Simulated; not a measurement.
# Ta5Ge12, a composed functional: a self-consistent calculation at fixed positions

Program: an electronic-structure code (development build), plane waves with its own PAW datasets. The cell is a crystal's, with a point defect. It was generated, and needn't be a real material.

## Input

Lengths are in Å, energies in eV and positions fractional. Keys for the starting density, mixing and convergence are left out.

```yaml
crystal:
  lattice:
    - [7.738498, 4.422986, -0.16065]
    - [-2.611382, 4.478208, 0.009523]
    - [-0.131285, -0.058831, 7.541695]
  atoms:
    - { symbol: Ta, position: [0.25868, 0.758311, 0.48853] }
    - { symbol: Ta, position: [0.744613, 0.148187, 0.518075] }
    - { symbol: Ta, position: [0.753293, 0.739985, 0.807984] }
    - { symbol: Ta, position: [0.018228, 0.505617, 0.172326] }
    - { symbol: Ta, position: [0.494119, 0.053346, 0.157058] }
    - { symbol: Ge, position: [0.085261, 0.239239, 0.469947] }
    - { symbol: Ge, position: [0.575121, 0.712603, 0.50553] }
    - { symbol: Ge, position: [0.43147, 0.699178, 0.825467] }
    - { symbol: Ge, position: [0.922594, 0.277123, 0.847019] }
    - { symbol: Ge, position: [0.339267, 0.528081, 0.184582] }
    - { symbol: Ge, position: [0.80876, 0.022373, 0.207484] }
    - { symbol: Ge, position: [0.420771, 0.273987, 0.447509] }
    - { symbol: Ge, position: [0.896946, 0.690808, 0.524174] }
    - { symbol: Ge, position: [0.064171, 0.7583, 0.811163] }
    - { symbol: Ge, position: [0.578831, 0.199897, 0.852719] }
    - { symbol: Ge, position: [0.165108, 0.008551, 0.171899] }
    - { symbol: Ge, position: [0.675305, 0.490559, 0.158696] }
kpoints:
  mp_grid: { grid: [2, 4, 3], shift: [0.0, 0.0, 0.5] }
magnetization:
  spin_polarized: false
scf:
  occupations: { method: fermi_dirac }
  lower_state_search: "off"
hamiltonian:
  pseudopotentials: { kind: paw }
  xc: { exchange: r2scan, correlation: pbe }
basis:
  ecutwfc: 500
```

## Result

- Free energy: -101332.0313 eV per cell, -5960.7077 eV per atom (its zero depends on the PAW datasets)
- Energy extrapolated to zero smearing: -101331.9111 eV per cell
- Valence electrons: 233
- k-points at the start of the run: 14
- Spin: not polarised

Electrons near each atom are the smooth valence density's integral over a sphere (radii in Å: Ta 1.40, Ge 1.40). The spheres may overlap, only waves up to 11 Å⁻¹ are summed, and the values aren't ionic charges.

| Atom | Electrons |
|---|---|
| Ta 1 | 10.88 |
| Ta 2 | 11.04 |
| Ta 3 | 11.05 |
| Ta 4 | 10.88 |
| Ta 5 | 11.07 |
| Ge 6 | 12.87 |
| Ge 7 | 12.99 |
| Ge 8 | 12.67 |
| Ge 9 | 12.79 |
| Ge 10 | 13.02 |
| Ge 11 | 12.96 |
| Ge 12 | 13.04 |
| Ge 13 | 13.02 |
| Ge 14 | 12.80 |
| Ge 15 | 12.89 |
| Ge 16 | 12.86 |
| Ge 17 | 12.79 |

Long-wave Fourier components of the smooth valence density, as its integral over the cell times exp(-iG·r), in electrons:

| h k l | d, Å | Re | Im |
|---|---|---|---|
| 1 0 0 | 8.908 | -3.68 | 14.3 |
| 0 0 1 | 7.538 | -10.1 | -14.9 |
| 1 0 -1 | 5.862 | 15.2 | 0.15 |
| 1 0 1 | 5.652 | -17.9 | 8.25 |
| 0 1 0 | 5.184 | -4.15 | 7.16 |
| 1 -1 0 | 4.497 | -3.90 | 3.47 |
| 1 1 0 | 4.464 | 10.6 | 4.73 |
| 2 0 0 | 4.454 | 14.6 | -0.31 |
| 0 1 1 | 4.278 | -20.7 | -5.85 |
| 0 1 -1 | 4.264 | 19.3 | -2.04 |
| 1 -1 -1 | 3.900 | -15.8 | 6.22 |
| 2 0 -1 | 3.898 | 6.47 | -25.4 |
| 1 1 -1 | 3.867 | 10.3 | -2.34 |
| 1 -1 1 | 3.826 | -15.3 | -18.9 |

This state isn't known to be the ground state.
